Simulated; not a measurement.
# Si4Pt4, a composed functional: a self-consistent calculation at fixed positions

Program: an electronic-structure code (development build), plane waves with its own PAW datasets. The cell is strained, with displaced atoms. It was generated, and needn't be a real material.

## Input

Lengths are in Å, energies in eV and positions fractional. Keys for the starting density, mixing and convergence are left out.

```yaml
crystal:
  lattice:
    - [5.812615, 0.000505, -0.052321]
    - [0.000476, 5.586377, -0.03692]
    - [-0.031723, -0.023746, 3.564917]
  atoms:
    - { symbol: Si, position: [0.594243, 0.197008, 0.246399] }
    - { symbol: Si, position: [0.448588, 0.825009, 0.757284] }
    - { symbol: Si, position: [0.072866, 0.306836, 0.767948] }
    - { symbol: Si, position: [0.923186, 0.671467, 0.240414] }
    - { symbol: Pt, position: [0.201315, 0.990852, 0.253357] }
    - { symbol: Pt, position: [0.818476, 0.995046, 0.77518] }
    - { symbol: Pt, position: [0.726289, 0.505687, 0.752386] }
    - { symbol: Pt, position: [0.325819, 0.516236, 0.28558] }
kpoints:
  mp_grid: { grid: [2, 2, 4], shift: [0, 0, 0] }
magnetization:
  spin_polarized: false
scf:
  occupations: { method: fermi_dirac }
hamiltonian:
  pseudopotentials: { kind: paw }
  xc:
    exchange: pbe
    correlation: pbe
    exx: { coeff: 0.208, omega: 0.219 }
basis:
  ecutwfc: 420
```

## Result

The hybrid ran on the mesh above. Its free energy and density were then corrected to a 3×3×5 mesh, by adding the change that a PBE run showed between the two meshes.

- Free energy: -52649.2156 eV per cell, -6581.1520 eV per atom (its zero depends on the PAW datasets)
- Valence electrons: 88
- k-points at the start of the run: 12
- Spin: not polarised

Electrons near each atom are the smooth valence density's integral over a sphere (radii in Å: Si 1.40, Pt 1.40). The spheres may overlap, only waves up to 11 Å⁻¹ are summed, and the values aren't ionic charges.

| Atom | Electrons |
|---|---|
| Si 1 | 3.74 |
| Si 2 | 3.89 |
| Si 3 | 3.90 |
| Si 4 | 4.05 |
| Pt 5 | 17.35 |
| Pt 6 | 17.52 |
| Pt 7 | 17.62 |
| Pt 8 | 17.32 |

Long-wave Fourier components of the smooth valence density, as the integral over the cell of the density times exp(-iG·r), in electrons:

| h k l | d, Å | Re | Im |
|---|---|---|---|
| 1 0 0 | 5.812 | 1.76 | 1.57 |
| 0 1 0 | 5.586 | -0.05 | 3.19 |
| 1 -1 0 | 4.027 | 13.9 | -1.50 |
| 1 1 0 | 4.027 | 16.1 | -2.54 |
| 0 0 1 | 3.564 | -0.48 | 0.17 |
| 1 0 -1 | 3.063 | 40.9 | -0.28 |
| 0 1 -1 | 3.023 | 2.74 | -0.06 |
| 1 0 1 | 3.014 | -36.7 | 8.48 |
| 0 1 1 | 2.987 | 4.63 | -0.41 |
| 2 0 0 | 2.906 | -29.5 | 7.24 |
| 0 2 0 | 2.793 | 38.0 | -1.00 |
| 1 1 -1 | 2.699 | -2.72 | 3.65 |
| 1 -1 -1 | 2.673 | 1.78 | -0.83 |
| 1 -1 1 | 2.665 | -2.05 | -0.25 |

This state isn't known to be the ground state.
